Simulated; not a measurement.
# Sr2H2I2, r2SCAN: a self-consistent calculation at fixed positions

Program: an electronic-structure code (development build), plane waves with its own PAW datasets. The cell is strained, with displaced atoms. It was generated, and needn't be a real material.

## Input

Lengths are in Å, energies in eV and positions fractional. Keys for the starting density, mixing and convergence are left out.

```yaml
crystal:
  lattice:
    - [4.545503, 0.095677, -0.164838]
    - [0.095677, 4.245517, 0.061928]
    - [-0.318664, 0.119718, 8.55296]
  atoms:
    - { symbol: Sr, position: [0.038161, 0.464014, 0.19513] }
    - { symbol: Sr, position: [0.491497, 0.029419, 0.804969] }
    - { symbol: H, position: [0.036614, 0.04254, 0.992477] }
    - { symbol: H, position: [0.508529, 0.468244, 0.000336] }
    - { symbol: I, position: [0.03713, 0.540352, 0.70273] }
    - { symbol: I, position: [0.49189, 0.001603, 0.297233] }
kpoints:
  mp_grid: { grid: [4, 4, 2], shift: [0.0, 0.5, 0.0] }
magnetization:
  spin_polarized: false
scf:
  occupations: { method: methfessel_paxton, width: 0.1569 }
  lower_state_search: "off"
hamiltonian:
  pseudopotentials: { kind: paw }
  xc: r2scan
basis:
  ecutwfc: 500
```

## Result

- Free energy: -22204.7566 eV per cell, -3700.7928 eV per atom (its zero depends on the PAW datasets)
- Energy extrapolated to zero smearing: -22204.7566 eV per cell
- Valence electrons: 56
- k-points at the start of the run: 16
- Spin: not polarised

Electrons near each atom are the smooth valence density's integral over a sphere (radii in Å: Sr 1.40, H 0.66, I 1.40). The spheres may overlap, only waves up to 11 Å⁻¹ are summed, and the values aren't ionic charges.

| Atom | Electrons |
|---|---|
| Sr 1 | 8.02 |
| Sr 2 | 8.00 |
| H 3 | 0.62 |
| H 4 | 0.62 |
| I 5 | 15.22 |
| I 6 | 15.23 |

Long-wave Fourier components of the smooth valence density, as its integral over the cell times exp(-iG·r), in electrons:

| h k l | d, Å | Re | Im |
|---|---|---|---|
| 0 0 1 | 8.533 | -1.19 | 0.06 |
| 1 0 0 | 4.533 | -0.55 | -5.91 |
| 0 0 2 | 4.266 | -29.2 | 0.09 |
| 0 1 0 | 4.241 | 0.45 | 0.05 |
| 1 0 -1 | 4.132 | -1.12 | -12.2 |
| 1 0 1 | 3.885 | 1.10 | 12.5 |
| 0 1 1 | 3.846 | -3.38 | -14.2 |
| 0 1 -1 | 3.752 | 3.12 | 9.84 |
| 1 0 -2 | 3.229 | 1.99 | 21.8 |
| 1 1 0 | 3.169 | -28.1 | 4.95 |
| 0 1 2 | 3.055 | 1.09 | 16.4 |
| 1 -1 0 | 3.029 | -27.4 | -0.03 |
| 1 1 -1 | 2.999 | 9.45 | -2.52 |
| 1 0 2 | 2.997 | -1.25 | -13.6 |

This state isn't known to be the ground state.
